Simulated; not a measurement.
# Te6Ce2, r2SCAN +U: a self-consistent calculation at fixed positions

Program: an electronic-structure code (development build), plane waves with its own PAW datasets. The cell matches entry 4124101 of the Crystallography Open Database, at 1.031 times its volume per atom.

## Input

Lengths are in Å, energies in eV and positions fractional. Keys for the starting density, mixing and convergence are left out.

```yaml
crystal:
  lattice:
    - [2.20869952, 13.11775189, 0.0]
    - [2.20869952, -13.11775189, 0.0]
    - [0.0, 0.0, -4.42921728]
  atoms:
    - { symbol: Te, position: [0.99311, 0.85369, 0.25], spin: 0.0 }
    - { symbol: Te, position: [0.85369, 0.99311, 0.75], spin: 0.0 }
    - { symbol: Ce, position: [0.08891, 0.75109, 0.75], spin: 1.0 }
    - { symbol: Ce, position: [0.75109, 0.08891, 0.25], spin: -1.0 }
    - { symbol: Te, position: [0.35218, 0.49222, 0.25], spin: 0.0 }
    - { symbol: Te, position: [0.49222, 0.35218, 0.75], spin: 0.0 }
    - { symbol: Te, position: [0.21373, 0.62207, 0.75], spin: 0.0 }
    - { symbol: Te, position: [0.62207, 0.21373, 0.25], spin: 0.0 }
kpoints:
  mp_grid: { grid: [4, 4, 4], shift: [0.0, 0.0, 0.0] }
magnetization:
  spin_polarized: true
scf:
  occupations: { method: fermi_dirac }
hamiltonian:
  pseudopotentials: { kind: paw }
  xc: r2scan
  hubbard:
    projectors: all-electron-ortho-atomic
    sites: [{ species: Ce, l: f, u_eff: 6.71 }]
basis:
  ecutwfc: 500
```

## Result

- Free energy: -55156.8833 eV per cell, -6894.6104 eV per atom (its zero depends on the PAW datasets)
- Energy extrapolated to zero smearing: -55156.8736 eV per cell
- Valence electrons: 120
- k-points at the start of the run: 36 (the crystal's symmetry wasn't imposed)
- Spin: collinear
- Total spin moment of the cell: about 0.0 μB

Electrons near each atom are the smooth valence density's integral over a sphere (radii in Å: Te 1.40, Ce 1.40). The spheres may overlap, only waves up to 11 Å⁻¹ are summed, and the values aren't ionic charges. The spin moments are the program's own, from other spheres that don't overlap.

| Atom | Electrons | Spin moment, μB |
|---|---|---|
| Te 1 | 14.02 | -0.01 |
| Te 2 | 14.02 | 0.01 |
| Ce 3 | 9.20 | 1.01 |
| Ce 4 | 9.20 | -1.01 |
| Te 5 | 14.02 | 0.01 |
| Te 6 | 14.02 | -0.01 |
| Te 7 | 14.24 | 0.01 |
| Te 8 | 14.24 | -0.01 |

Long-wave Fourier components of the smooth valence density, as its integral over the cell times exp(-iG·r), in electrons:

| h k l | d, Å | Re | Im |
|---|---|---|---|
| 1 -1 0 | 13.118 | 1.69 | 0.00 |
| 2 -2 0 | 6.559 | -7.27 | 0.00 |
| 3 -3 0 | 4.373 | -23.8 | 0.00 |
| 0 1 0 | 4.356 | 0.18 | -0.19 |
| 1 0 0 | 4.356 | 0.18 | -0.19 |
| 1 -1 1 | 4.197 | -1.19 | 0.00 |
| 1 -1 -1 | 4.197 | 1.19 | 0.00 |
| 1 -2 0 | 3.943 | 4.03 | -2.43 |
| 2 -1 0 | 3.943 | 4.03 | 2.43 |
| 2 -2 1 | 3.671 | 9.43 | 0.00 |
| 2 -2 -1 | 3.671 | -9.43 | 0.00 |
| 2 -3 0 | 3.379 | -12.6 | 7.12 |
| 3 -2 0 | 3.379 | -12.6 | -7.12 |
| 4 -4 0 | 3.279 | -56.7 | 0.00 |

This state isn't known to be the ground state. An open f shell has many self-consistent states, and a run often ends in a higher one.
